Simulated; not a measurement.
# Na8Zn8As8, PBE: a self-consistent calculation at fixed positions

Program: an electronic-structure code (development build), plane waves with its own PAW datasets. The cell is disordered. It was generated, and needn't be a real material.

## Input

Lengths are in Å, energies in eV and positions fractional. Keys for the starting density, mixing and convergence are left out.

```yaml
crystal:
  lattice:
    - [7.732728, -0.673204, 0.989671]
    - [0.789275, 8.127937, 0.800126]
    - [0.177861, -1.364919, 8.828264]
  atoms:
    - { symbol: Na, position: [0.042938, 0.047715, 0.243453] }
    - { symbol: Na, position: [0.447709, 0.918761, 0.128287] }
    - { symbol: Na, position: [0.296764, 0.222557, 0.741208] }
    - { symbol: Na, position: [0.178434, 0.882044, 0.885241] }
    - { symbol: Na, position: [0.544074, 0.513178, 0.61771] }
    - { symbol: Na, position: [0.343432, 0.293123, 0.257694] }
    - { symbol: Na, position: [0.845337, 0.765739, 0.110708] }
    - { symbol: Na, position: [0.130713, 0.579832, 0.646253] }
    - { symbol: Zn, position: [0.845058, 0.341076, 0.042674] }
    - { symbol: Zn, position: [0.607619, 0.650759, 0.911773] }
    - { symbol: Zn, position: [0.861492, 0.651771, 0.454799] }
    - { symbol: Zn, position: [0.828598, 0.357085, 0.748416] }
    - { symbol: Zn, position: [0.755224, 0.967294, 0.485928] }
    - { symbol: Zn, position: [0.688175, 0.289434, 0.353996] }
    - { symbol: Zn, position: [0.186339, 0.741564, 0.351022] }
    - { symbol: Zn, position: [0.98596, 0.329591, 0.461034] }
    - { symbol: As, position: [0.641493, 0.080324, 0.770254] }
    - { symbol: As, position: [0.292529, 0.022205, 0.459669] }
    - { symbol: As, position: [0.234228, 0.520906, 0.943422] }
    - { symbol: As, position: [0.045484, 0.496331, 0.21198] }
    - { symbol: As, position: [0.853933, 0.824971, 0.755091] }
    - { symbol: As, position: [0.587767, 0.536217, 0.190894] }
    - { symbol: As, position: [0.512555, 0.770365, 0.408136] }
    - { symbol: As, position: [0.535205, 0.33945, 0.94977] }
kpoints:
  mp_grid: { grid: [3, 3, 2], shift: [0.0, 0.0, 0.0] }
magnetization:
  spin_polarized: false
scf:
  occupations: { method: gaussian, width: 0.0239 }
  lower_state_search: "off"
hamiltonian:
  pseudopotentials: { kind: paw }
  xc: pbe
basis:
  ecutwfc: 420
```

## Result

- Free energy: -77290.7222 eV per cell, -3220.4468 eV per atom (its zero depends on the PAW datasets)
- Energy extrapolated to zero smearing: -77290.7197 eV per cell
- Valence electrons: 288
- k-points at the start of the run: 10
- Spin: not polarised

Electrons near each atom are the smooth valence density's integral over a sphere (radii in Å: Na 1.40, Zn 1.40, As 1.40). The spheres may overlap, only waves up to 11 Å⁻¹ are summed, and the values aren't ionic charges.

| Atom | Electrons |
|---|---|
| Na 1 | 8.30 |
| Na 2 | 8.28 |
| Na 3 | 8.29 |
| Na 4 | 8.25 |
| Na 5 | 8.29 |
| Na 6 | 8.37 |
| Na 7 | 8.31 |
| Na 8 | 8.33 |
| Zn 9 | 11.09 |
| Zn 10 | 11.11 |
| Zn 11 | 11.11 |
| Zn 12 | 11.11 |
| Zn 13 | 11.03 |
| Zn 14 | 11.01 |
| Zn 15 | 11.12 |
| Zn 16 | 11.10 |
| As 17 | 13.92 |
| As 18 | 13.88 |
| As 19 | 13.85 |
| As 20 | 14.01 |
| As 21 | 13.85 |
| As 22 | 14.00 |
| As 23 | 13.98 |
| As 24 | 14.01 |

Long-wave Fourier components of the smooth valence density, as the integral over the cell of the density times exp(-iG·r), in electrons:

| h k l | d, Å | Re | Im |
|---|---|---|---|
| 0 0 1 | 8.809 | -7.81 | -13.5 |
| 0 1 0 | 8.190 | -33.0 | 7.33 |
| 1 0 0 | 7.723 | -7.77 | 24.8 |
| 1 0 1 | 6.328 | -28.8 | -4.52 |
| 0 1 -1 | 6.177 | -35.5 | -20.8 |
| 0 1 1 | 5.833 | -20.2 | 1.43 |
| 1 1 0 | 5.708 | -3.45 | -2.08 |
| 1 -1 0 | 5.534 | -10.6 | -11.7 |
| 1 0 -1 | 5.397 | 1.57 | 4.73 |
| 1 -1 1 | 5.046 | 8.10 | -0.18 |
| 1 1 1 | 4.970 | -15.3 | 12.5 |
| 1 1 -1 | 4.629 | 48.5 | 14.0 |
| 0 0 2 | 4.404 | -6.57 | 34.1 |
| 1 -1 -1 | 4.393 | 12.5 | -11.1 |

This state isn't known to be the ground state.
